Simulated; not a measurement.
# Se8Ho4Cu2K2, a composed functional: a self-consistent calculation at fixed positions

Program: an electronic-structure code (development build), plane waves with its own PAW datasets. The cell is strained, with displaced atoms. It was generated, and needn't be a real material.

## Input

Lengths are in Å, energies in eV and positions fractional. Keys for the starting density, mixing and convergence are left out.

```yaml
crystal:
  lattice:
    - [4.067494, -0.002708, 0.075917]
    - [2.038325, -6.796661, 0.091752]
    - [-0.264207, 0.110737, -14.068449]
  atoms:
    - { symbol: Se, position: [0.423514, 0.112645, 0.759469] }
    - { symbol: Se, position: [0.571229, 0.889519, 0.247303] }
    - { symbol: Se, position: [0.035698, 0.006226, 0.0097] }
    - { symbol: Se, position: [0.926234, 0.971933, 0.511813] }
    - { symbol: Se, position: [0.750653, 0.548675, 0.875369] }
    - { symbol: Se, position: [0.28852, 0.457468, 0.389177] }
    - { symbol: Se, position: [0.320329, 0.465408, 0.095162] }
    - { symbol: Se, position: [0.717122, 0.527721, 0.609511] }
    - { symbol: Ho, position: [0.624898, 0.724823, 0.05202] }
    - { symbol: Ho, position: [0.383177, 0.247332, 0.566837] }
    - { symbol: Ho, position: [0.374246, 0.281647, 0.93733] }
    - { symbol: Ho, position: [0.634859, 0.725981, 0.430978] }
    - { symbol: Cu, position: [0.817445, 0.321551, 0.740569] }
    - { symbol: Cu, position: [0.115658, 0.672949, 0.244083] }
    - { symbol: K, position: [0.101987, 0.772289, 0.753275] }
    - { symbol: K, position: [0.904104, 0.19629, 0.238383] }
kpoints:
  mp_grid: { grid: [5, 3, 2], shift: [0.0, 0.5, 0.5] }
magnetization:
  spin_polarized: false
scf:
  occupations: { method: fermi_dirac }
hamiltonian:
  pseudopotentials: { kind: paw }
  xc: { exchange: r2scan, correlation: pbe }
basis:
  ecutwfc: 500
```

## Result

- Free energy: -105497.6957 eV per cell, -6593.6060 eV per atom (its zero depends on the PAW datasets)
- Energy extrapolated to zero smearing: -105496.9880 eV per cell
- Valence electrons: 268
- k-points at the start of the run: 15
- Spin: not polarised

Electrons near each atom are the smooth valence density's integral over a sphere (radii in Å: Se 1.40, Ho 1.40, Cu 1.40, K 1.40). The spheres may overlap, only waves up to 11 Å⁻¹ are summed, and the values aren't ionic charges.

| Atom | Electrons |
|---|---|
| Se 1 | 15.22 |
| Se 2 | 15.22 |
| Se 3 | 15.16 |
| Se 4 | 15.24 |
| Se 5 | 15.27 |
| Se 6 | 15.21 |
| Se 7 | 15.35 |
| Se 8 | 15.23 |
| Ho 9 | 18.90 |
| Ho 10 | 18.85 |
| Ho 11 | 18.89 |
| Ho 12 | 18.87 |
| Cu 13 | 18.64 |
| Cu 14 | 18.49 |
| K 15 | 7.92 |
| K 16 | 7.88 |

Long-wave Fourier components of the smooth valence density, as its integral over the cell times exp(-iG·r), in electrons:

| h k l | d, Å | Re | Im |
|---|---|---|---|
| 0 0 1 | 14.060 | 2.57 | 3.35 |
| 0 0 2 | 7.030 | 12.8 | -3.70 |
| 0 1 0 | 6.795 | -27.0 | 1.82 |
| 0 1 -1 | 6.156 | -56.4 | 1.93 |
| 0 1 1 | 6.080 | 52.0 | -1.93 |
| 0 1 -2 | 4.925 | 6.82 | 6.58 |
| 0 1 2 | 4.848 | -2.68 | -3.37 |
| 0 0 3 | 4.687 | 3.06 | -1.27 |
| 1 1 0 | 3.896 | -18.2 | 8.18 |
| 1 0 0 | 3.894 | -25.4 | 8.79 |
| 0 1 -3 | 3.887 | -18.8 | -10.1 |
| 0 1 3 | 3.830 | 7.46 | 1.93 |
| 1 1 -1 | 3.794 | -23.1 | -8.85 |
| 1 0 -1 | 3.783 | 21.2 | -8.38 |

This state isn't known to be the ground state.
